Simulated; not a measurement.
# GdHg3, PBE: a self-consistent calculation at fixed positions

Program: an electronic-structure code (development build), plane waves with its own PAW datasets. The cell is a known structure type with other elements put in, then strained and with its atoms displaced. It was generated, and needn't be a real material.

## Input

Lengths are in Å, energies in eV and positions fractional. Keys for the starting density, mixing and convergence are left out.

```yaml
crystal:
  lattice:
    - [4.806251, -0.088269, 0.026245]
    - [-0.088269, 4.771512, 0.032714]
    - [0.026245, 0.032714, 4.755341]
  atoms:
    - { symbol: Gd, position: [0.002995, 0.970688, 0.998788] }
    - { symbol: Hg, position: [0.024577, 0.435056, 0.46903] }
    - { symbol: Hg, position: [0.493973, 0.919651, 0.500907] }
    - { symbol: Hg, position: [0.498362, 0.508595, 0.025186] }
kpoints:
  mp_grid: { grid: [4, 4, 4], shift: [0.0, 0.5, 0.0] }
magnetization:
  spin_polarized: false
scf:
  occupations: { method: fermi_dirac }
  lower_state_search: "off"
hamiltonian:
  pseudopotentials: { kind: paw }
  xc: pbe
basis:
  ecutwfc: 420
```

## Result

- Free energy: -50766.9627 eV per cell, -12691.7407 eV per atom (its zero depends on the PAW datasets)
- Energy extrapolated to zero smearing: -50766.4879 eV per cell
- Valence electrons: 78
- k-points at the start of the run: 32
- Spin: not polarised

Electrons near each atom are the smooth valence density's integral over a sphere (radii in Å: Gd 1.40, Hg 1.40). The spheres may overlap, only waves up to 11 Å⁻¹ are summed, and the values aren't ionic charges.

| Atom | Electrons |
|---|---|
| Gd 1 | 15.77 |
| Hg 2 | 18.56 |
| Hg 3 | 18.56 |
| Hg 4 | 18.57 |

Long-wave Fourier components of the smooth valence density, as the integral over the cell of the density times exp(-iG·r), in electrons:

| h k l | d, Å | Re | Im |
|---|---|---|---|
| 1 0 0 | 4.804 | -2.57 | -3.57 |
| 0 1 0 | 4.769 | -3.28 | 4.85 |
| 0 0 1 | 4.755 | -2.29 | -5.54 |
| 1 -1 0 | 3.449 | 1.16 | 12.2 |
| 1 0 1 | 3.399 | -2.03 | 1.75 |
| 0 1 1 | 3.391 | -2.83 | 6.32 |
| 1 0 -1 | 3.360 | -1.16 | 2.69 |
| 0 1 -1 | 3.344 | -0.84 | -3.12 |
| 1 1 0 | 3.323 | 0.06 | -9.11 |
| 1 -1 -1 | 2.794 | 40.1 | -12.7 |
| 1 -1 1 | 2.789 | 42.7 | -12.5 |
| 1 1 1 | 2.747 | 41.2 | 10.3 |
| 1 1 -1 | 2.702 | 41.7 | 9.38 |
| 2 0 0 | 2.402 | 38.0 | -2.41 |

This state isn't known to be the ground state. Spin polarisation was switched off, and a magnetic state may lie much lower.
